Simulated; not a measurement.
# TeLi2, PBE: a self-consistent calculation at fixed positions

Program: an electronic-structure code (development build), plane waves with its own PAW datasets. The cell matches entry 1010875 of the Crystallography Open Database, at 1.040 times its volume per atom.

## Input

Lengths are in Å, energies in eV and positions fractional. Keys for the starting density, mixing and convergence are left out.

```yaml
crystal:
  lattice:
    - [0.0, 3.295075, 3.295075]
    - [3.295075, 0.0, 3.295075]
    - [3.295075, 3.295075, 0.0]
  atoms:
    - { symbol: Te, position: [0.0, 0.0, 0.0] }
    - { symbol: Li, position: [0.25, 0.25, 0.25] }
    - { symbol: Li, position: [0.75, 0.75, 0.75] }
kpoints:
  mp_grid: { grid: [5, 5, 5], shift: [0.0, 0.0, 0.0] }
magnetization:
  spin_polarized: false
scf:
  occupations: { method: fermi_dirac }
  lower_state_search: "off"
hamiltonian:
  pseudopotentials: { kind: paw }
  xc: pbe
basis:
  ecutwfc: 420
```

## Result

- Free energy: -7392.4606 eV per cell, -2464.1535 eV per atom (its zero depends on the PAW datasets)
- Energy extrapolated to zero smearing: -7392.4606 eV per cell
- Valence electrons: 22
- k-points at the start of the run: 10
- Spin: not polarised

Electrons near each atom are the smooth valence density's integral over a sphere (radii in Å: Te 1.40, Li 1.40). The spheres may overlap, only waves up to 11 Å⁻¹ are summed, and the values aren't ionic charges.

| Atom | Electrons |
|---|---|
| Te 1 | 14.21 |
| Li 2 | 2.58 |
| Li 3 | 2.58 |

Long-wave Fourier components of the smooth valence density, as its integral over the cell times exp(-iG·r), in electrons:

| h k l | d, Å | Re | Im |
|---|---|---|---|
| 1 1 1 | 3.805 | 11.3 | 0.00 |
| 0 0 1 | 3.805 | 11.3 | 0.00 |
| 0 1 0 | 3.805 | 11.3 | 0.00 |
| 1 0 0 | 3.805 | 11.3 | 0.00 |
| 0 1 1 | 3.295 | 6.38 | 0.00 |
| 1 0 1 | 3.295 | 6.38 | 0.00 |
| 1 1 0 | 3.295 | 6.38 | 0.00 |
| 1 1 2 | 2.330 | 10.4 | 0.00 |
| 1 -1 0 | 2.330 | 10.4 | 0.00 |
| 0 1 -1 | 2.330 | 10.4 | 0.00 |
| 1 0 -1 | 2.330 | 10.4 | 0.00 |
| 1 2 1 | 2.330 | 10.4 | 0.00 |
| 2 1 1 | 2.330 | 10.4 | 0.00 |
| 0 1 2 | 1.987 | 5.84 | 0.00 |

This state isn't known to be the ground state.
